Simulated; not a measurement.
# Ni4Si2O8, PBE +U: a self-consistent calculation at fixed positions

Program: an electronic-structure code (development build), plane waves with its own PAW datasets. The cell matches entry 9005829 of the Crystallography Open Database, at 0.972 times its volume per atom.

## Input

Lengths are in Å, energies in eV and positions fractional. Keys for the starting density, mixing and convergence are left out.

```yaml
crystal:
  lattice:
    - [0.0, 4.0057208, 4.0057208]
    - [4.0057208, 0.0, 4.0057208]
    - [4.0057208, 4.0057208, 0.0]
  atoms:
    - { symbol: Ni, position: [0.625, 0.625, 0.625], spin: 2.0 }
    - { symbol: Ni, position: [0.125, 0.625, 0.625], spin: 2.0 }
    - { symbol: Ni, position: [0.625, 0.625, 0.125], spin: 2.0 }
    - { symbol: Ni, position: [0.625, 0.125, 0.625], spin: 2.0 }
    - { symbol: Si, position: [0.0, 0.0, 0.0] }
    - { symbol: Si, position: [0.25, 0.25, 0.25] }
    - { symbol: O, position: [0.368, 0.368, 0.368] }
    - { symbol: O, position: [0.354, 0.882, 0.882] }
    - { symbol: O, position: [0.368, 0.368, 0.896] }
    - { symbol: O, position: [0.882, 0.354, 0.882] }
    - { symbol: O, position: [0.896, 0.368, 0.368] }
    - { symbol: O, position: [0.882, 0.882, 0.882] }
    - { symbol: O, position: [0.368, 0.896, 0.368] }
    - { symbol: O, position: [0.882, 0.882, 0.354] }
kpoints:
  mp_grid: { grid: [4, 4, 4], shift: [0.0, 0.0, 0.0] }
magnetization:
  spin_polarized: true
scf:
  occupations: { method: fermi_dirac }
hamiltonian:
  pseudopotentials: { kind: paw }
  xc: pbe
  hubbard:
    projectors: all-electron-ortho-atomic
    sites: [{ species: Ni, l: d, u_eff: 3.44 }]
basis:
  ecutwfc: 420
```

## Result

- Free energy: -29168.5219 eV per cell, -2083.4659 eV per atom (its zero depends on the PAW datasets)
- Energy extrapolated to zero smearing: -29168.5219 eV per cell
- Valence electrons: 128
- k-points at the start of the run: 8
- Spin: collinear
- Total spin moment of the cell: about 8.0 μB

Electrons near each atom are the smooth valence density's integral over a sphere (radii in Å: Ni 1.38, Si 1.40, O 0.95). The spheres may overlap, only waves up to 11 Å⁻¹ are summed, and the values aren't ionic charges. The spin moments are the program's own, from other spheres that don't overlap.

| Atom | Electrons | Spin moment, μB |
|---|---|---|
| Ni 1 | 17.71 | 1.65 |
| Ni 2 | 17.71 | 1.65 |
| Ni 3 | 17.71 | 1.65 |
| Ni 4 | 17.71 | 1.65 |
| Si 5 | 7.04 | 0.01 |
| Si 6 | 7.04 | 0.01 |
| O 7 | 5.88 | 0.12 |
| O 8 | 5.88 | 0.12 |
| O 9 | 5.88 | 0.12 |
| O 10 | 5.88 | 0.12 |
| O 11 | 5.88 | 0.12 |
| O 12 | 5.88 | 0.12 |
| O 13 | 5.88 | 0.12 |
| O 14 | 5.88 | 0.12 |

Long-wave Fourier components of the smooth valence density, as its integral over the cell times exp(-iG·r), in electrons:

| h k l | d, Å | Re | Im |
|---|---|---|---|
| 0 0 1 | 4.625 | -17.9 | 17.9 |
| 0 1 0 | 4.625 | -17.9 | 17.9 |
| 1 0 0 | 4.625 | -17.9 | 17.9 |
| 1 1 1 | 4.625 | -17.9 | -17.9 |
| 0 1 -1 | 2.833 | 1.74 | 0.00 |
| 1 0 -1 | 2.833 | 1.74 | 0.00 |
| 1 1 2 | 2.833 | 1.74 | 0.00 |
| 1 2 1 | 2.833 | 1.74 | 0.00 |
| 1 -1 0 | 2.833 | 1.74 | 0.00 |
| 2 1 1 | 2.833 | 1.74 | 0.00 |
| 0 1 2 | 2.416 | 17.9 | 17.9 |
| 0 2 1 | 2.416 | 17.9 | 17.9 |
| 1 0 2 | 2.416 | 17.9 | 17.9 |
| 1 1 -1 | 2.416 | 17.9 | -17.9 |

This state isn't known to be the ground state.
